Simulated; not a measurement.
# As4CdAl2, r2SCAN: a self-consistent calculation at fixed positions

Program: an electronic-structure code (development build), plane waves with its own PAW datasets. The cell is a known structure type with other elements put in, at an estimated volume. It was generated, and needn't be a real material.

## Input

Lengths are in Å, energies in eV and positions fractional. Keys for the starting density, mixing and convergence are left out.

```yaml
crystal:
  lattice:
    - [0.0, 5.375368, 0.0]
    - [5.375368, 0.0, 0.0]
    - [2.687684, 2.687684, -5.459428]
  atoms:
    - { symbol: As, position: [0.375, 0.375, 0.75] }
    - { symbol: As, position: [0.625, 0.125, 0.25] }
    - { symbol: As, position: [0.875, 0.875, 0.75] }
    - { symbol: As, position: [0.125, 0.625, 0.25] }
    - { symbol: Cd, position: [0.0, 0.0, 0.0] }
    - { symbol: Al, position: [0.75, 0.25, 0.5] }
    - { symbol: Al, position: [0.5, 0.5, 0.0] }
kpoints:
  mp_grid: { grid: [4, 4, 4], shift: [0.0, 0.0, 0.0] }
magnetization:
  spin_polarized: false
scf:
  occupations: { method: tetrahedron }
  lower_state_search: "off"
hamiltonian:
  pseudopotentials: { kind: paw }
  xc: r2scan
basis:
  ecutwfc: 500
```

## Result

- Free energy: -28804.8409 eV per cell, -4114.9773 eV per atom (its zero depends on the PAW datasets)
- Valence electrons: 86
- k-points at the start of the run: 14
- Spin: not polarised

Electrons near each atom are the smooth valence density's integral over a sphere (radii in Å: As 1.40, Cd 1.40, Al 1.40). The spheres may overlap, only waves up to 11 Å⁻¹ are summed, and the values aren't ionic charges.

| Atom | Electrons |
|---|---|
| As 1 | 14.31 |
| As 2 | 14.31 |
| As 3 | 14.31 |
| As 4 | 14.31 |
| Cd 5 | 19.38 |
| Al 6 | 2.52 |
| Al 7 | 2.53 |

Long-wave Fourier components of the smooth valence density, as its integral over the cell times exp(-iG·r), in electrons:

| h k l | d, Å | Re | Im |
|---|---|---|---|
| 0 0 1 | 5.459 | 17.4 | 0.00 |
| 0 1 0 | 4.823 | 15.3 | -1.55 |
| 0 1 1 | 4.823 | 15.3 | 1.55 |
| 1 0 0 | 4.823 | 15.3 | 1.55 |
| 1 0 1 | 4.823 | 15.3 | -1.55 |
| 1 1 1 | 3.801 | 15.3 | 0.00 |
| 1 -1 0 | 3.801 | 15.3 | 0.00 |
| 1 1 0 | 3.119 | 14.9 | 41.4 |
| 1 1 2 | 3.119 | 14.9 | -41.4 |
| 1 -1 1 | 3.119 | 14.9 | 41.4 |
| 1 -1 -1 | 3.119 | 14.9 | -41.4 |
| 0 1 2 | 3.014 | 13.0 | -0.49 |
| 0 1 -1 | 3.014 | 13.0 | 0.49 |
| 1 0 2 | 3.014 | 13.0 | 0.49 |

This state isn't known to be the ground state.
